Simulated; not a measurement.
# Sr2Mg2F8, PBE: a self-consistent calculation at fixed positions

Program: an electronic-structure code (development build), plane waves with its own PAW datasets. The cell is disordered. It was generated, and needn't be a real material.

## Input

Lengths are in Å, energies in eV and positions fractional. Keys for the starting density, mixing and convergence are left out.

```yaml
crystal:
  lattice:
    - [5.973752, 0.053193, -0.522764]
    - [0.001684, 5.49594, 0.013408]
    - [-0.971927, 1.210883, 5.572326]
  atoms:
    - { symbol: Sr, position: [0.940961, 0.434543, 0.480256] }
    - { symbol: Sr, position: [0.411204, 0.193531, 0.020874] }
    - { symbol: Mg, position: [0.596778, 0.984673, 0.611543] }
    - { symbol: Mg, position: [0.051127, 0.681361, 0.959877] }
    - { symbol: F, position: [0.055027, 0.054873, 0.210643] }
    - { symbol: F, position: [0.263631, 0.818566, 0.387968] }
    - { symbol: F, position: [0.915817, 0.095602, 0.882358] }
    - { symbol: F, position: [0.587567, 0.689224, 0.098501] }
    - { symbol: F, position: [0.822356, 0.005868, 0.338684] }
    - { symbol: F, position: [0.525529, 0.681073, 0.380409] }
    - { symbol: F, position: [0.45114, 0.421943, 0.574124] }
    - { symbol: F, position: [0.38121, 0.714855, 0.818585] }
kpoints:
  mp_grid: { grid: [3, 4, 4], shift: [0.0, 0.5, 0.5] }
magnetization:
  spin_polarized: false
scf:
  occupations: { method: fermi_dirac }
  lower_state_search: "off"
hamiltonian:
  pseudopotentials: { kind: paw }
  xc: pbe
basis:
  ecutwfc: 420
```

## Result

- Free energy: -17397.0873 eV per cell, -1449.7573 eV per atom (its zero depends on the PAW datasets)
- Energy extrapolated to zero smearing: -17397.0298 eV per cell
- Valence electrons: 96
- k-points at the start of the run: 24
- Spin: not polarised

Electrons near each atom are the smooth valence density's integral over a sphere (radii in Å: Sr 1.40, Mg 1.40, F 0.96). The spheres may overlap, only waves up to 11 Å⁻¹ are summed, and the values aren't ionic charges.

| Atom | Electrons |
|---|---|
| Sr 1 | 7.95 |
| Sr 2 | 7.95 |
| Mg 3 | 8.74 |
| Mg 4 | 8.81 |
| F 5 | 6.69 |
| F 6 | 6.64 |
| F 7 | 6.68 |
| F 8 | 6.67 |
| F 9 | 6.68 |
| F 10 | 6.69 |
| F 11 | 6.66 |
| F 12 | 6.69 |

Long-wave Fourier components of the smooth valence density, as its integral over the cell times exp(-iG·r), in electrons:

| h k l | d, Å | Re | Im |
|---|---|---|---|
| 1 0 0 | 5.795 | -7.13 | -0.48 |
| 0 0 1 | 5.463 | -2.78 | -5.25 |
| 0 1 0 | 5.360 | 9.05 | 13.9 |
| 1 0 -1 | 4.611 | 7.57 | -0.41 |
| 0 1 1 | 4.335 | 6.27 | -3.76 |
| 1 1 0 | 4.069 | 12.1 | -1.88 |
| 1 -1 0 | 3.813 | 0.75 | 15.7 |
| 1 -1 -1 | 3.754 | 8.98 | 2.35 |
| 1 0 1 | 3.546 | 10.9 | -10.9 |
| 0 1 -1 | 3.463 | -1.30 | 6.70 |
| 1 1 -1 | 3.284 | 11.1 | 6.97 |
| 1 1 1 | 3.244 | -10.7 | 0.06 |
| 2 0 0 | 2.897 | 23.5 | 4.75 |
| 2 0 -1 | 2.885 | 12.1 | -5.49 |

This state isn't known to be the ground state.
